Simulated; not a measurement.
# O8Mn2Ge2, PBE: a self-consistent calculation at fixed positions

Program: an electronic-structure code (development build), plane waves with its own PAW datasets. The cell is a known structure type with other elements put in, then strained and with its atoms displaced. It was generated, and needn't be a real material.

## Input

Lengths are in Å, energies in eV and positions fractional. Keys for the starting density, mixing and convergence are left out.

```yaml
crystal:
  lattice:
    - [3.64496, -0.00793, 0.000152]
    - [1.837884, -7.074114, 0.001329]
    - [-0.000219, 0.00093, -5.23544]
  atoms:
    - { symbol: O, position: [0.206971, 0.623872, 0.519138] }
    - { symbol: O, position: [0.804319, 0.379619, 0.013178] }
    - { symbol: O, position: [0.819836, 0.369674, 0.486362] }
    - { symbol: O, position: [0.181467, 0.624174, 0.981235] }
    - { symbol: Mn, position: [0.092663, 0.826131, 0.756906] }
    - { symbol: Mn, position: [0.924695, 0.166654, 0.244276] }
    - { symbol: Ge, position: [0.294898, 0.373517, 0.758861] }
    - { symbol: Ge, position: [0.678015, 0.623089, 0.249939] }
    - { symbol: O, position: [0.592293, 0.81503, 0.745157] }
    - { symbol: O, position: [0.411944, 0.177724, 0.253957] }
    - { symbol: O, position: [0.000893, 0.001667, 0.004252] }
    - { symbol: O, position: [0.986195, 0.997802, 0.49185] }
kpoints:
  mp_grid: { grid: [5, 3, 4], shift: [0.0, 0.0, 0.5] }
magnetization:
  spin_polarized: true
scf:
  occupations: { method: fermi_dirac }
hamiltonian:
  pseudopotentials: { kind: paw }
  xc: pbe
basis:
  ecutwfc: 420
```

## Result

- Free energy: -20919.7005 eV per cell, -1743.3084 eV per atom (its zero depends on the PAW datasets)
- Energy extrapolated to zero smearing: -20919.5821 eV per cell
- Valence electrons: 106
- k-points at the start of the run: 30
- Spin: collinear
- Total spin moment of the cell: about 0.1 μB

Electrons near each atom are the smooth valence density's integral over a sphere (radii in Å: O 0.95, Mn 1.40, Ge 1.40). The spheres may overlap, only waves up to 11 Å⁻¹ are summed, and the values aren't ionic charges. The spin moments are the program's own, from other spheres that don't overlap.

| Atom | Electrons | Spin moment, μB |
|---|---|---|
| O 1 | 5.59 | -0.03 |
| O 2 | 5.61 | 0.00 |
| O 3 | 5.58 | -0.01 |
| O 4 | 5.63 | -0.03 |
| Mn 5 | 16.50 | 1.24 |
| Mn 6 | 16.77 | -1.01 |
| Ge 7 | 12.62 | 0.01 |
| Ge 8 | 12.60 | -0.02 |
| O 9 | 5.62 | -0.08 |
| O 10 | 5.62 | 0.08 |
| O 11 | 5.69 | 0.00 |
| O 12 | 5.63 | 0.01 |

Long-wave Fourier components of the smooth valence density, as its integral over the cell times exp(-iG·r), in electrons:

| h k l | d, Å | Re | Im |
|---|---|---|---|
| 0 1 0 | 7.070 | -4.77 | 0.18 |
| 0 0 1 | 5.235 | 1.35 | -0.07 |
| 0 1 -1 | 4.208 | 15.9 | 0.92 |
| 0 1 1 | 4.207 | -16.5 | -1.44 |
| 0 2 0 | 3.535 | -8.46 | -0.82 |
| 1 1 0 | 3.533 | 19.9 | -1.23 |
| 1 0 0 | 3.526 | 20.2 | -1.28 |
| 0 2 -1 | 2.930 | 40.7 | 2.12 |
| 0 2 1 | 2.929 | -40.2 | -1.45 |
| 1 1 -1 | 2.929 | 24.4 | 1.73 |
| 1 1 1 | 2.929 | -24.1 | -1.09 |
| 1 0 1 | 2.925 | 25.5 | 0.13 |
| 1 0 -1 | 2.925 | -23.4 | -1.30 |
| 1 2 0 | 2.889 | 10.2 | 2.45 |

This state isn't known to be the ground state.
